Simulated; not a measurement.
# Cu2Bi2Ba2, a composed functional: a self-consistent calculation at fixed positions

Program: an electronic-structure code (development build), plane waves with its own PAW datasets. The cell is strained, with displaced atoms. It was generated, and needn't be a real material.

## Input

Lengths are in Å, energies in eV and positions fractional. Keys for the starting density, mixing and convergence are left out.

```yaml
crystal:
  lattice:
    - [4.957378, 0.041194, 0.029014]
    - [-2.443014, 4.175794, -0.026412]
    - [0.057942, -0.027453, 9.76075]
  atoms:
    - { symbol: Cu, position: [0.306032, 0.665039, 0.772302] }
    - { symbol: Cu, position: [0.653971, 0.315469, 0.238914] }
    - { symbol: Bi, position: [0.354972, 0.677037, 0.246061] }
    - { symbol: Bi, position: [0.671476, 0.343857, 0.754119] }
    - { symbol: Ba, position: [0.03876, 0.04227, 0.988599] }
    - { symbol: Ba, position: [0.966792, 0.995987, 0.494444] }
kpoints:
  mp_grid: { grid: [3, 3, 1], shift: [0, 0, 0] }
magnetization:
  spin_polarized: false
scf:
  occupations: { method: fermi_dirac }
hamiltonian:
  pseudopotentials: { kind: paw }
  xc:
    exchange: hjs_pbesol
    correlation: pbesol
    exx: { coeff: 0.183, omega: 0.167 }
basis:
  ecutwfc: 420
```

## Result

The hybrid ran on the mesh above. Its free energy and density were then corrected to a 4×4×2 mesh, by adding the change that a PBEsol run showed between the two meshes.

- Free energy: -49508.6878 eV per cell, -8251.4480 eV per atom (its zero depends on the PAW datasets)
- Valence electrons: 88
- k-points at the start of the run: 5
- Spin: not polarised

Electrons near each atom are the smooth valence density's integral over a sphere (radii in Å: Cu 1.40, Bi 1.40, Ba 1.40). The spheres may overlap, only waves up to 11 Å⁻¹ are summed, and the values aren't ionic charges.

| Atom | Electrons |
|---|---|
| Cu 1 | 18.28 |
| Cu 2 | 18.29 |
| Bi 3 | 12.94 |
| Bi 4 | 12.93 |
| Ba 5 | 7.32 |
| Ba 6 | 7.29 |

Long-wave Fourier components of the smooth valence density, as the integral over the cell of the density times exp(-iG·r), in electrons:

| h k l | d, Å | Re | Im |
|---|---|---|---|
| 0 0 1 | 9.760 | 4.58 | 0.17 |
| 0 0 2 | 4.880 | -44.0 | 3.73 |
| 1 0 0 | 4.300 | -16.0 | -1.11 |
| 1 -1 0 | 4.237 | -18.0 | 0.06 |
| 0 1 0 | 4.196 | -14.9 | -1.51 |
| 1 0 1 | 3.945 | 9.68 | 1.79 |
| 1 0 -1 | 3.924 | -13.1 | -8.64 |
| 1 -1 1 | 3.905 | -10.1 | -1.75 |
| 1 -1 -1 | 3.868 | 5.86 | 1.72 |
| 0 1 -1 | 3.863 | 8.94 | 2.16 |
| 0 1 1 | 3.847 | -13.0 | -3.16 |
| 0 0 3 | 3.253 | -10.7 | 1.43 |
| 1 0 2 | 3.238 | 35.3 | 0.99 |
| 1 -1 2 | 3.220 | 28.0 | 1.36 |

This state isn't known to be the ground state.
